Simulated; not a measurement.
# TlErS2, a composed functional: a self-consistent calculation at fixed positions

Program: an electronic-structure code (development build), plane waves with its own PAW datasets. The cell is a known structure type with other elements put in, at an estimated volume. It was generated, and needn't be a real material.

## Input

Lengths are in Å, energies in eV and positions fractional. Keys for the starting density, mixing and convergence are left out.

```yaml
crystal:
  lattice:
    - [1.929186, 3.341445, 0.0]
    - [-1.929186, 3.341445, 0.0]
    - [-1.929186, 1.113811, 7.526359]
  atoms:
    - { symbol: Tl, position: [0.1527, 0.6946, 0.4581], spin: 0.0 }
    - { symbol: Er, position: [0.0, 0.0, 0.0], spin: 3.0 }
    - { symbol: S, position: [0.2703, 0.4594, 0.8109], spin: 0.0 }
    - { symbol: S, position: [0.7324, 0.5352, 0.1972], spin: 0.0 }
kpoints:
  mp_grid: { grid: [5, 6, 3], shift: [0, 0, 0] }
magnetization:
  spin_polarized: true
scf:
  occupations: { method: fermi_dirac, width: 0.0977 }
hamiltonian:
  pseudopotentials: { kind: paw }
  xc: { preset: r2scan0, exx: 0.356 }
basis:
  ecutwfc: 500
```

## Result

- Free energy: -25365.9316 eV per cell, -6341.4829 eV per atom (its zero depends on the PAW datasets)
- Energy extrapolated to zero smearing: -25365.9316 eV per cell
- Valence electrons: 47
- k-points at the start of the run: 46
- Spin: collinear
- Total spin moment of the cell: about 3.0 μB

Electrons near each atom are the smooth valence density's integral over a sphere (radii in Å: Tl 1.40, Er 1.40, S 1.32). The spheres may overlap, only waves up to 11 Å⁻¹ are summed, and the values aren't ionic charges. The spin moments are the program's own, from other spheres that don't overlap.

| Atom | Electrons | Spin moment, μB |
|---|---|---|
| Tl 1 | 11.26 | 0.00 |
| Er 2 | 19.85 | 3.01 |
| S 3 | 5.54 | -0.01 |
| S 4 | 5.51 | -0.01 |

Long-wave Fourier components of the smooth valence density, as its integral over the cell times exp(-iG·r), in electrons:

| h k l | d, Å | Re | Im |
|---|---|---|---|
| 0 0 1 | 7.526 | 12.8 | -3.07 |
| 0 0 2 | 3.763 | 18.0 | 4.57 |
| 1 1 0 | 3.305 | 18.8 | 6.27 |
| 0 1 1 | 3.305 | 18.8 | -6.27 |
| 1 0 0 | 3.305 | 18.8 | -6.27 |
| 1 1 1 | 3.204 | 6.53 | -6.89 |
| 0 1 0 | 3.204 | 6.53 | 6.89 |
| 1 0 -1 | 3.204 | 6.53 | 6.89 |
| 1 1 -1 | 2.875 | 13.2 | -4.08 |
| 0 1 2 | 2.875 | 13.2 | 4.08 |
| 1 0 1 | 2.875 | 13.2 | 4.08 |
| 1 1 2 | 2.686 | 11.3 | 6.25 |
| 0 1 -1 | 2.686 | 11.4 | -6.25 |
| 1 0 -2 | 2.686 | 11.4 | -6.25 |

This state isn't known to be the ground state. A hybrid can settle in a wrong state on a partly filled d or f shell, so these values are doubtful.
